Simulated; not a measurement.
# SiCaO4K2, r2SCAN: a self-consistent calculation at fixed positions

Program: an electronic-structure code (development build), plane waves with its own PAW datasets. The cell is a known structure type with other elements put in, then strained and with its atoms displaced. It was generated, and needn't be a real material.

## Input

Lengths are in Å, energies in eV and positions fractional. Keys for the starting density, mixing and convergence are left out.

```yaml
crystal:
  lattice:
    - [-2.954142, 2.87635, 3.76191]
    - [2.866306, -2.930868, 3.735983]
    - [2.954674, 2.931399, -3.804332]
  atoms:
    - { symbol: Si, position: [0.011916, 0.00438, 0.009702] }
    - { symbol: Ca, position: [0.505163, 0.495026, 0.000651] }
    - { symbol: O, position: [0.337598, 0.334906, 0.383715] }
    - { symbol: O, position: [0.667012, 0.04503, 0.996195] }
    - { symbol: O, position: [0.963723, 0.953723, 0.626552] }
    - { symbol: O, position: [0.04583, 0.66464, 0.994298] }
    - { symbol: K, position: [0.746743, 0.247124, 0.493672] }
    - { symbol: K, position: [0.239312, 0.756121, 0.498799] }
kpoints:
  mp_grid: { grid: [4, 4, 5], shift: [0.0, 0.5, 0.5] }
magnetization:
  spin_polarized: false
scf:
  occupations: { method: fermi_dirac }
  lower_state_search: "off"
hamiltonian:
  pseudopotentials: { kind: paw }
  xc: r2scan
total_charge: 1
basis:
  ecutwfc: 500
```

## Result

- Free energy: -7828.9661 eV per cell, -978.6208 eV per atom (its zero depends on the PAW datasets)
- Energy extrapolated to zero smearing: -7828.8706 eV per cell
- Valence electrons: 55
- k-points at the start of the run: 40
- Spin: not polarised

Electrons near each atom are the smooth valence density's integral over a sphere (radii in Å: Si 1.40, Ca 1.40, O 0.95, K 1.40). The spheres may overlap, only waves up to 11 Å⁻¹ are summed, and the values aren't ionic charges.

| Atom | Electrons |
|---|---|
| Si 1 | 3.94 |
| Ca 2 | 8.12 |
| O 3 | 5.62 |
| O 4 | 5.58 |
| O 5 | 5.59 |
| O 6 | 5.60 |
| K 7 | 8.17 |
| K 8 | 8.19 |

Long-wave Fourier components of the smooth valence density, as its integral over the cell times exp(-iG·r), in electrons:

| h k l | d, Å | Re | Im |
|---|---|---|---|
| 1 0 -1 | 4.650 | -0.77 | 0.13 |
| 0 1 -1 | 4.623 | -0.12 | -0.22 |
| 1 0 0 | 4.559 | 0.07 | -0.14 |
| 0 1 0 | 4.546 | 0.06 | -0.25 |
| 1 -1 0 | 4.111 | -1.45 | -1.54 |
| 0 0 1 | 4.111 | -1.40 | 0.12 |
| 1 1 -1 | 3.748 | -8.95 | -0.07 |
| 1 -1 -1 | 2.910 | 2.99 | 0.27 |
| 1 -1 1 | 2.904 | 3.33 | 0.62 |
| 1 1 -2 | 2.807 | 15.3 | 14.6 |
| 2 0 -1 | 2.778 | 14.1 | -14.1 |
| 0 2 -1 | 2.761 | 14.8 | -14.5 |
| 1 1 0 | 2.733 | 14.7 | 14.3 |
| 1 0 -2 | 2.479 | -6.47 | 7.67 |

This state isn't known to be the ground state.
